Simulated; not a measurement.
# O8La4AuLi, PBE: a self-consistent calculation at fixed positions

Program: an electronic-structure code (development build), plane waves with its own PAW datasets. The cell is strained, with displaced atoms. It was generated, and needn't be a real material.

## Input

Lengths are in Å, energies in eV and positions fractional. Keys for the starting density, mixing and convergence are left out.

```yaml
crystal:
  lattice:
    - [-5.485275, -0.029019, -0.09899]
    - [-0.028989, -5.846067, -0.054042]
    - [0.121464, 2.981494, 6.274411]
  atoms:
    - { symbol: O, position: [0.74757, 0.758547, 0.014952] }
    - { symbol: O, position: [0.25125, 0.282194, 0.026766] }
    - { symbol: O, position: [0.744461, 0.251687, 0.999048] }
    - { symbol: O, position: [0.250998, 0.752079, 0.984549] }
    - { symbol: La, position: [0.97444, 0.184267, 0.296516] }
    - { symbol: La, position: [0.991505, 0.878524, 0.727404] }
    - { symbol: La, position: [0.493189, 0.359931, 0.682291] }
    - { symbol: La, position: [0.509482, 0.624048, 0.293804] }
    - { symbol: Au, position: [0.481705, 0.009495, 0.992609] }
    - { symbol: O, position: [0.772258, 0.991142, 0.477855] }
    - { symbol: O, position: [0.245579, 0.506408, 0.518929] }
    - { symbol: O, position: [0.270864, 0.003295, 0.517282] }
    - { symbol: O, position: [0.746012, 0.496033, 0.504874] }
    - { symbol: Li, position: [0.006835, 0.510533, 0.011468] }
kpoints:
  mp_grid: { grid: [4, 4, 3], shift: [0.5, 0.5, 0.0] }
magnetization:
  spin_polarized: false
scf:
  occupations: { method: fermi_dirac }
  lower_state_search: "off"
hamiltonian:
  pseudopotentials: { kind: paw }
  xc: pbe
basis:
  ecutwfc: 420
```

## Result

- Free energy: -42910.4451 eV per cell, -3065.0318 eV per atom (its zero depends on the PAW datasets)
- Energy extrapolated to zero smearing: -42910.4444 eV per cell
- Valence electrons: 114
- k-points at the start of the run: 24
- Spin: not polarised

Electrons near each atom are the smooth valence density's integral over a sphere (radii in Å: O 0.95, La 1.40, Au 1.40, Li 1.40). The spheres may overlap, only waves up to 11 Å⁻¹ are summed, and the values aren't ionic charges.

| Atom | Electrons |
|---|---|
| O 1 | 5.60 |
| O 2 | 5.71 |
| O 3 | 5.69 |
| O 4 | 5.67 |
| La 5 | 8.41 |
| La 6 | 8.27 |
| La 7 | 8.50 |
| La 8 | 8.32 |
| Au 9 | 18.33 |
| O 10 | 5.69 |
| O 11 | 5.76 |
| O 12 | 5.67 |
| O 13 | 5.80 |
| Li 14 | 3.37 |

Long-wave Fourier components of the smooth valence density, as the integral over the cell of the density times exp(-iG·r), in electrons:

| h k l | d, Å | Re | Im |
|---|---|---|---|
| 0 0 1 | 6.244 | 9.56 | 0.24 |
| 1 0 0 | 5.483 | -14.0 | -0.19 |
| 0 1 -1 | 5.332 | 16.7 | -1.99 |
| 0 1 0 | 5.257 | 11.0 | -2.60 |
| 1 0 -1 | 4.193 | -14.1 | -1.49 |
| 1 0 1 | 4.050 | -7.58 | -2.39 |
| 1 1 -1 | 3.869 | -3.41 | -0.80 |
| 1 -1 0 | 3.806 | -1.65 | -0.08 |
| 1 1 0 | 3.783 | -1.36 | 0.50 |
| 1 -1 1 | 3.777 | -1.93 | -1.91 |
| 0 1 -2 | 3.420 | 12.7 | -4.24 |
| 0 1 1 | 3.362 | 9.45 | 2.75 |
| 0 0 2 | 3.122 | 35.9 | -1.55 |
| 1 1 -2 | 2.948 | -26.6 | -1.68 |

This state isn't known to be the ground state.
